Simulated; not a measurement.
# Lu2As2O8, a composed functional: a self-consistent calculation at fixed positions

Program: an electronic-structure code (development build), plane waves with its own PAW datasets. The cell is disordered. It was generated, and needn't be a real material.

## Input

Lengths are in Å, energies in eV and positions fractional. Keys for the starting density, mixing and convergence are left out.

```yaml
crystal:
  lattice:
    - [5.711142, 0.458753, 0.76449]
    - [0.963497, 4.824193, 0.925412]
    - [0.946834, -0.016334, 5.947577]
  atoms:
    - { symbol: Lu, position: [0.422038, 0.574208, 0.679593] }
    - { symbol: Lu, position: [0.003348, 0.192683, 0.750036] }
    - { symbol: As, position: [0.981538, 0.530436, 0.279933] }
    - { symbol: As, position: [0.344389, 0.057862, 0.297513] }
    - { symbol: O, position: [0.413985, 0.874919, 0.986756] }
    - { symbol: O, position: [0.936494, 0.153029, 0.187208] }
    - { symbol: O, position: [0.754459, 0.212259, 0.457273] }
    - { symbol: O, position: [0.952289, 0.79752, 0.548211] }
    - { symbol: O, position: [0.732176, 0.675034, 0.884676] }
    - { symbol: O, position: [0.604135, 0.989875, 0.699601] }
    - { symbol: O, position: [0.578658, 0.309369, 0.055862] }
    - { symbol: O, position: [0.712967, 0.918376, 0.366469] }
kpoints:
  mp_grid: { grid: [4, 4, 3], shift: [0.0, 0.5, 0.5] }
magnetization:
  spin_polarized: false
scf:
  occupations: { method: fermi_dirac }
  lower_state_search: "off"
hamiltonian:
  pseudopotentials: { kind: paw }
  xc:
    exchange: { pbe: { weight: 1.0, kappa: 1.179, mu: 0.2114 } }
    correlation: pbesol
basis:
  ecutwfc: 420
```

## Result

- Free energy: -43738.7183 eV per cell, -3644.8932 eV per atom (its zero depends on the PAW datasets)
- Energy extrapolated to zero smearing: -43738.5843 eV per cell
- Valence electrons: 128
- k-points at the start of the run: 24
- Spin: not polarised

Electrons near each atom are the smooth valence density's integral over a sphere (radii in Å: Lu 1.40, As 1.40, O 0.95). The spheres may overlap, only waves up to 11 Å⁻¹ are summed, and the values aren't ionic charges.

| Atom | Electrons |
|---|---|
| Lu 1 | 22.65 |
| Lu 2 | 22.67 |
| As 3 | 13.84 |
| As 4 | 13.90 |
| O 5 | 5.42 |
| O 6 | 5.48 |
| O 7 | 5.52 |
| O 8 | 5.44 |
| O 9 | 5.36 |
| O 10 | 5.41 |
| O 11 | 5.45 |
| O 12 | 5.51 |

Long-wave Fourier components of the smooth valence density, as its integral over the cell times exp(-iG·r), in electrons:

| h k l | d, Å | Re | Im |
|---|---|---|---|
| 0 0 1 | 5.716 | -14.6 | 14.6 |
| 1 0 0 | 5.368 | 2.82 | 3.19 |
| 0 1 0 | 4.743 | 3.20 | -10.2 |
| 1 0 1 | 4.487 | -0.86 | -5.93 |
| 1 1 0 | 4.090 | 5.24 | -18.5 |
| 1 1 1 | 3.937 | 8.71 | 21.3 |
| 0 1 1 | 3.927 | -0.68 | -13.4 |
| 1 0 -1 | 3.515 | -4.57 | 6.19 |
| 0 1 -1 | 3.424 | 1.68 | 5.39 |
| 1 -1 0 | 3.186 | 0.89 | 21.6 |
| 1 1 -1 | 2.933 | -13.7 | -39.2 |
| 0 0 2 | 2.858 | -35.6 | -3.67 |
| 1 -1 1 | 2.843 | -35.5 | 19.1 |
| 1 0 2 | 2.819 | -21.8 | 20.6 |

This state isn't known to be the ground state.
